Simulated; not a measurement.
# Co2Si2Dy, PBE: a self-consistent calculation at fixed positions

Program: an electronic-structure code (development build), plane waves with its own PAW datasets. The cell is a known structure type with other elements put in, then strained and with its atoms displaced. It was generated, and needn't be a real material.

## Input

Lengths are in Å, energies in eV and positions fractional. Keys for the starting density, mixing and convergence are left out.

```yaml
crystal:
  lattice:
    - [4.034982, 0.000282, -7.8e-05]
    - [0.000282, 4.034273, -0.000404]
    - [-0.000106, -0.000548, 5.471281]
  atoms:
    - { symbol: Co, position: [0.032584, 0.507873, 0.483806] }
    - { symbol: Co, position: [0.515649, 0.971074, 0.528886] }
    - { symbol: Si, position: [0.475604, 0.529689, 0.208421] }
    - { symbol: Si, position: [0.448999, 0.487863, 0.729642] }
    - { symbol: Dy, position: [0.028353, 0.00139, 0.015321] }
kpoints:
  mp_grid: { grid: [5, 5, 4], shift: [0.5, 0.5, 0.0] }
magnetization:
  spin_polarized: false
scf:
  occupations: { method: fermi_dirac }
  lower_state_search: "off"
hamiltonian:
  pseudopotentials: { kind: paw }
  xc: pbe
basis:
  ecutwfc: 420
```

## Result

- Free energy: -22127.2285 eV per cell, -4425.4457 eV per atom (its zero depends on the PAW datasets)
- Energy extrapolated to zero smearing: -22126.7892 eV per cell
- Valence electrons: 62
- k-points at the start of the run: 51
- Spin: not polarised

Electrons near each atom are the smooth valence density's integral over a sphere (radii in Å: Co 1.39, Si 1.40, Dy 1.40). The spheres may overlap, only waves up to 11 Å⁻¹ are summed, and the values aren't ionic charges.

| Atom | Electrons |
|---|---|
| Co 1 | 16.66 |
| Co 2 | 16.59 |
| Si 3 | 3.38 |
| Si 4 | 3.67 |
| Dy 5 | 17.84 |

Long-wave Fourier components of the smooth valence density, as its integral over the cell times exp(-iG·r), in electrons:

| h k l | d, Å | Re | Im |
|---|---|---|---|
| 0 0 1 | 5.471 | -13.3 | -0.34 |
| 1 0 0 | 4.035 | 10.8 | -5.20 |
| 0 1 0 | 4.034 | 11.0 | 3.40 |
| 1 0 -1 | 3.248 | 13.4 | 4.00 |
| 0 1 -1 | 3.247 | 13.5 | -5.38 |
| 1 0 1 | 3.247 | 12.4 | -5.87 |
| 0 1 1 | 3.247 | 13.4 | -0.69 |
| 1 1 0 | 2.853 | -10.4 | 0.15 |
| 1 -1 0 | 2.853 | -10.2 | 3.85 |
| 0 0 2 | 2.736 | 32.9 | -4.80 |
| 1 1 -1 | 2.530 | 33.0 | -2.00 |
| 1 -1 1 | 2.530 | 32.3 | -8.58 |
| 1 1 1 | 2.530 | 33.0 | -6.02 |
| 1 -1 -1 | 2.529 | 33.3 | -4.88 |

This state isn't known to be the ground state.
